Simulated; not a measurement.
# CsCo2Cl6, a composed functional: a self-consistent calculation at fixed positions

Program: an electronic-structure code (development build), plane waves with its own PAW datasets. The cell is a crystal's, with a point defect. It was generated, and needn't be a real material.

## Input

Lengths are in Å, energies in eV and positions fractional. Keys for the starting density, mixing and convergence are left out.

```yaml
crystal:
  lattice:
    - [7.652952, 0.007449, 0.188321]
    - [-3.820024, 6.412373, -0.039286]
    - [0.157717, 0.053066, 5.937733]
  atoms:
    - { symbol: Cs, position: [0.661597, 0.332585, 0.245357] }
    - { symbol: Co, position: [0.005153, 0.993341, 0.994136] }
    - { symbol: Co, position: [0.000517, 0.993517, 0.494918] }
    - { symbol: Cl, position: [0.147292, 0.837873, 0.246561] }
    - { symbol: Cl, position: [0.307719, 0.153366, 0.752072] }
    - { symbol: Cl, position: [0.165527, 0.313908, 0.251727] }
    - { symbol: Cl, position: [0.849343, 0.156936, 0.754896] }
    - { symbol: Cl, position: [0.693955, 0.842822, 0.247903] }
    - { symbol: Cl, position: [0.856957, 0.694435, 0.742288] }
kpoints:
  mp_grid: { grid: [2, 2, 2], shift: [0, 0, 0] }
magnetization:
  spin_polarized: false
scf:
  occupations: { method: fermi_dirac }
hamiltonian:
  pseudopotentials: { kind: paw }
  xc: { exchange: pbesol, correlation: pbesol, exx: { coeff: 0.169 } }
basis:
  ecutwfc: 420
```

## Result

The hybrid ran on the mesh above. Its free energy and density were then corrected to a 3×3×3 mesh, by adding the change that a PBEsol run showed between the two meshes.

- Free energy: -22197.2227 eV per cell, -2466.3581 eV per atom (its zero depends on the PAW datasets)
- Valence electrons: 85
- k-points at the start of the run: 8
- Spin: not polarised

Electrons near each atom are the smooth valence density's integral over a sphere (radii in Å: Cs 1.40, Co 1.39, Cl 1.28). The spheres may overlap, only waves up to 11 Å⁻¹ are summed, and the values aren't ionic charges.

| Atom | Electrons |
|---|---|
| Cs 1 | 6.66 |
| Co 2 | 16.11 |
| Co 3 | 16.11 |
| Cl 4 | 6.14 |
| Cl 5 | 6.14 |
| Cl 6 | 6.11 |
| Cl 7 | 6.12 |
| Cl 8 | 6.12 |
| Cl 9 | 6.15 |

Long-wave Fourier components of the smooth valence density, as its integral over the cell times exp(-iG·r), in electrons:

| h k l | d, Å | Re | Im |
|---|---|---|---|
| 1 0 0 | 6.572 | 37.5 | 4.78 |
| 1 -1 0 | 6.564 | 37.5 | -8.13 |
| 0 1 0 | 6.415 | 36.7 | -4.23 |
| 0 0 1 | 5.931 | 0.30 | -6.30 |
| 1 0 1 | 4.524 | -2.71 | 2.89 |
| 1 -1 1 | 4.479 | 2.29 | 1.68 |
| 0 1 1 | 4.394 | 3.27 | 2.77 |
| 1 -1 -1 | 4.326 | -2.83 | -2.32 |
| 0 1 -1 | 4.318 | -2.76 | -3.38 |
| 1 0 -1 | 4.292 | 2.32 | -3.51 |
| 2 -1 0 | 3.823 | 23.0 | -2.74 |
| 1 1 0 | 3.735 | 23.0 | 1.83 |
| 1 -2 0 | 3.731 | 22.7 | -2.57 |
| 2 -1 1 | 3.291 | -0.25 | -4.31 |

This state isn't known to be the ground state.
